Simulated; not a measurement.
# O3PdSr2, LDA +U: a self-consistent calculation at fixed positions

Program: an electronic-structure code (development build), plane waves with its own PAW datasets. The cell is strained, with displaced atoms. It was generated, and needn't be a real material.

## Input

Lengths are in Å, energies in eV and positions fractional. Keys for the starting density, mixing and convergence are left out.

```yaml
crystal:
  lattice:
    - [0.063828, 3.435872, 0.04401]
    - [3.885951, 0.071872, -0.077749]
    - [2.100215, 1.673991, -6.452594]
  atoms:
    - { symbol: O, position: [0.020994, 0.487382, 0.008269] }
    - { symbol: Pd, position: [0.009788, 0.087671, 0.013148] }
    - { symbol: O, position: [0.153854, 0.167766, 0.701605] }
    - { symbol: O, position: [0.837245, 0.852292, 0.320789] }
    - { symbol: Sr, position: [0.377816, 0.389195, 0.277979] }
    - { symbol: Sr, position: [0.646733, 0.653211, 0.700905] }
kpoints:
  mp_grid: { grid: [5, 5, 3], shift: [0.0, 0.0, 0.5] }
magnetization:
  spin_polarized: true
scf:
  occupations: { method: cold, width: 0.015 }
hamiltonian:
  pseudopotentials: { kind: paw }
  xc: lda
  hubbard:
    projectors: atomic
    sites: [{ species: Pd, l: d, u_eff: 3.71 }]
    double_counting: amf
basis:
  ecutwfc: 420
```

## Result

- Free energy: -15401.1686 eV per cell, -2566.8614 eV per atom (its zero depends on the PAW datasets)
- Energy extrapolated to zero smearing: -15401.1686 eV per cell
- Valence electrons: 56
- k-points at the start of the run: 38
- Spin: collinear, with every site's spin moment under 0.01 μB

Electrons near each atom are the smooth valence density's integral over a sphere (radii in Å: O 0.95, Pd 1.40, Sr 1.40). The spheres may overlap, only waves up to 11 Å⁻¹ are summed, and the values aren't ionic charges.

| Atom | Electrons |
|---|---|
| O 1 | 6.17 |
| Pd 2 | 18.85 |
| O 3 | 5.62 |
| O 4 | 5.65 |
| Sr 5 | 8.22 |
| Sr 6 | 8.19 |

Eigenvalues of the Hubbard occupation matrices (spin up; spin down):

- Pd 2 4d: 0.66 0.94 0.98 0.98 0.99; 0.66 0.94 0.98 0.98 0.99

Long-wave Fourier components of the smooth valence density, as the integral over the cell of the density times exp(-iG·r), in electrons:

| h k l | d, Å | Re | Im |
|---|---|---|---|
| 0 0 1 | 6.430 | 13.7 | -1.58 |
| 0 1 1 | 3.758 | 5.10 | -8.38 |
| 0 1 0 | 3.675 | 4.07 | -6.62 |
| 1 0 0 | 3.339 | 15.3 | -0.70 |
| 1 0 1 | 3.296 | 16.4 | -2.80 |
| 0 0 2 | 3.215 | 0.85 | -2.72 |
| 0 1 2 | 2.937 | 4.19 | -5.62 |
| 0 1 -1 | 2.821 | 4.51 | -7.12 |
| 1 0 -1 | 2.715 | 13.7 | -1.97 |
| 1 0 2 | 2.646 | 13.4 | -1.96 |
| 1 1 1 | 2.621 | 19.5 | -8.08 |
| 1 -1 0 | 2.525 | 19.9 | 6.58 |
| 1 1 2 | 2.433 | -2.12 | -5.36 |
| 1 1 0 | 2.421 | 0.10 | -4.91 |

This state isn't known to be the ground state.
